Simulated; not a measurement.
# Hf3B3I2O2Br2, a composed functional: a self-consistent calculation at fixed positions

Program: an electronic-structure code (development build), plane waves with its own PAW datasets. The cell is a stack of two films. It was generated, and needn't be a real material.

## Input

Lengths are in Å, energies in eV and positions fractional. Keys for the starting density, mixing and convergence are left out.

```yaml
crystal:
  lattice:
    - [3.457373, 0.014126, -0.003052]
    - [0.806965, -3.397833, -0.016136]
    - [-0.015897, 0.080274, 17.77858]
  atoms:
    - { symbol: Hf, position: [0.945841, 0.330357, 0.026418] }
    - { symbol: Hf, position: [0.291814, 0.632546, 0.142526] }
    - { symbol: Hf, position: [0.60025, 0.00421, 0.263426] }
    - { symbol: B, position: [0.587796, 0.020127, 0.08579] }
    - { symbol: B, position: [0.958191, 0.364394, 0.203308] }
    - { symbol: B, position: [0.283162, 0.647022, 0.319106] }
    - { symbol: I, position: [0.416396, 0.87974, 0.748892] }
    - { symbol: I, position: [0.929583, 0.37613, 0.619409] }
    - { symbol: O, position: [0.90865, 0.890759, 0.661258] }
    - { symbol: O, position: [0.384051, 0.409226, 0.687512] }
    - { symbol: Br, position: [0.937201, 0.864771, 0.880308] }
    - { symbol: Br, position: [0.424484, 0.382403, 0.47645] }
kpoints:
  mp_grid: { grid: [5, 5, 1], shift: [0.0, 0.0, 0.5] }
magnetization:
  spin_polarized: false
scf:
  occupations: { method: methfessel_paxton, width: 0.0507 }
  lower_state_search: "off"
hamiltonian:
  pseudopotentials: { kind: paw }
  xc: { exchange: r2scan, correlation: pbe }
basis:
  ecutwfc: 500
```

## Result

- Free energy: -69422.9476 eV per cell, -5785.2456 eV per atom (its zero depends on the PAW datasets)
- Energy extrapolated to zero smearing: -69422.9476 eV per cell
- Valence electrons: 147
- k-points at the start of the run: 13
- Spin: not polarised

Electrons near each atom are the smooth valence density's integral over a sphere (radii in Å: Hf 1.40, B 1.15, I 1.40, O 0.95, Br 1.40). The spheres may overlap, only waves up to 11 Å⁻¹ are summed, and the values aren't ionic charges.

| Atom | Electrons |
|---|---|
| Hf 1 | 24.07 |
| Hf 2 | 24.70 |
| Hf 3 | 24.29 |
| B 4 | 3.15 |
| B 5 | 3.14 |
| B 6 | 2.53 |
| I 7 | 15.34 |
| I 8 | 15.69 |
| O 9 | 6.01 |
| O 10 | 5.90 |
| Br 11 | 6.14 |
| Br 12 | 6.01 |

Long-wave Fourier components of the smooth valence density, as its integral over the cell times exp(-iG·r), in electrons:

| h k l | d, Å | Re | Im |
|---|---|---|---|
| 0 0 1 | 17.778 | 21.8 | -14.6 |
| 0 0 2 | 8.889 | -23.9 | -46.7 |
| 0 0 3 | 5.926 | 16.6 | -2.18 |
| 0 0 4 | 4.444 | 13.1 | -1.83 |
| 0 0 5 | 3.556 | -4.01 | -19.4 |
| 0 1 0 | 3.401 | -3.60 | -2.53 |
| 1 0 0 | 3.367 | -1.68 | -2.73 |
| 0 1 -1 | 3.346 | -10.1 | 2.84 |
| 0 1 1 | 3.335 | -4.61 | -1.38 |
| 1 0 1 | 3.308 | 11.4 | 9.69 |
| 1 0 -1 | 3.308 | 13.0 | -20.8 |
| 0 1 -2 | 3.186 | -28.4 | -51.0 |
| 0 1 2 | 3.167 | -32.0 | -1.72 |
| 1 0 2 | 3.149 | 26.2 | -6.07 |

This state isn't known to be the ground state.
